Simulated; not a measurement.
# Mn2In2Sr2, PBE: a self-consistent calculation at fixed positions

Program: an electronic-structure code (development build), plane waves with its own PAW datasets. The cell is a known structure type with other elements put in, at an estimated volume. It was generated, and needn't be a real material.

## Input

Lengths are in Å, energies in eV and positions fractional. Keys for the starting density, mixing and convergence are left out.

```yaml
crystal:
  lattice:
    - [4.538814, 0.0, 0.0]
    - [0.0, 4.538814, 0.0]
    - [0.0, 0.0, 7.490757]
  atoms:
    - { symbol: Mn, position: [0.75, 0.25, 0.5] }
    - { symbol: Mn, position: [0.25, 0.75, 0.5] }
    - { symbol: In, position: [0.25, 0.25, 0.7483] }
    - { symbol: In, position: [0.75, 0.75, 0.2517] }
    - { symbol: Sr, position: [0.25, 0.25, 0.1623] }
    - { symbol: Sr, position: [0.75, 0.75, 0.8377] }
kpoints:
  mp_grid: { grid: [4, 4, 3], shift: [0.0, 0.0, 0.5] }
magnetization:
  spin_polarized: false
scf:
  occupations: { method: fermi_dirac }
  lower_state_search: "off"
hamiltonian:
  pseudopotentials: { kind: paw }
  xc: pbe
basis:
  ecutwfc: 420
```

## Result

- Free energy: -26078.3231 eV per cell, -4346.3872 eV per atom (its zero depends on the PAW datasets)
- Energy extrapolated to zero smearing: -26078.0960 eV per cell
- Valence electrons: 76
- k-points at the start of the run: 12
- Spin: not polarised

Electrons near each atom are the smooth valence density's integral over a sphere (radii in Å: Mn 1.40, In 1.40, Sr 1.40). The spheres may overlap, only waves up to 11 Å⁻¹ are summed, and the values aren't ionic charges.

| Atom | Electrons |
|---|---|
| Mn 1 | 14.03 |
| Mn 2 | 14.03 |
| In 3 | 11.58 |
| In 4 | 11.58 |
| Sr 5 | 8.10 |
| Sr 6 | 8.10 |

Long-wave Fourier components of the smooth valence density, as its integral over the cell times exp(-iG·r), in electrons:

| h k l | d, Å | Re | Im |
|---|---|---|---|
| 0 0 1 | 7.491 | -19.5 | 0.00 |
| 0 1 1 | 3.882 | 8.20 | 0.00 |
| 0 1 -1 | 3.882 | -8.20 | 0.00 |
| 1 0 1 | 3.882 | 8.20 | 0.00 |
| 1 0 -1 | 3.882 | -8.20 | 0.00 |
| 0 0 2 | 3.745 | 0.03 | 0.00 |
| 1 1 0 | 3.209 | -4.44 | 0.00 |
| 1 -1 0 | 3.209 | 4.44 | 0.00 |
| 1 1 1 | 2.950 | -25.1 | 0.00 |
| 1 1 -1 | 2.950 | -25.1 | 0.00 |
| 1 -1 1 | 2.950 | 25.1 | 0.00 |
| 1 -1 -1 | 2.950 | 25.1 | 0.00 |
| 0 1 2 | 2.889 | -8.06 | 0.00 |
| 0 1 -2 | 2.889 | 8.06 | 0.00 |

This state isn't known to be the ground state.
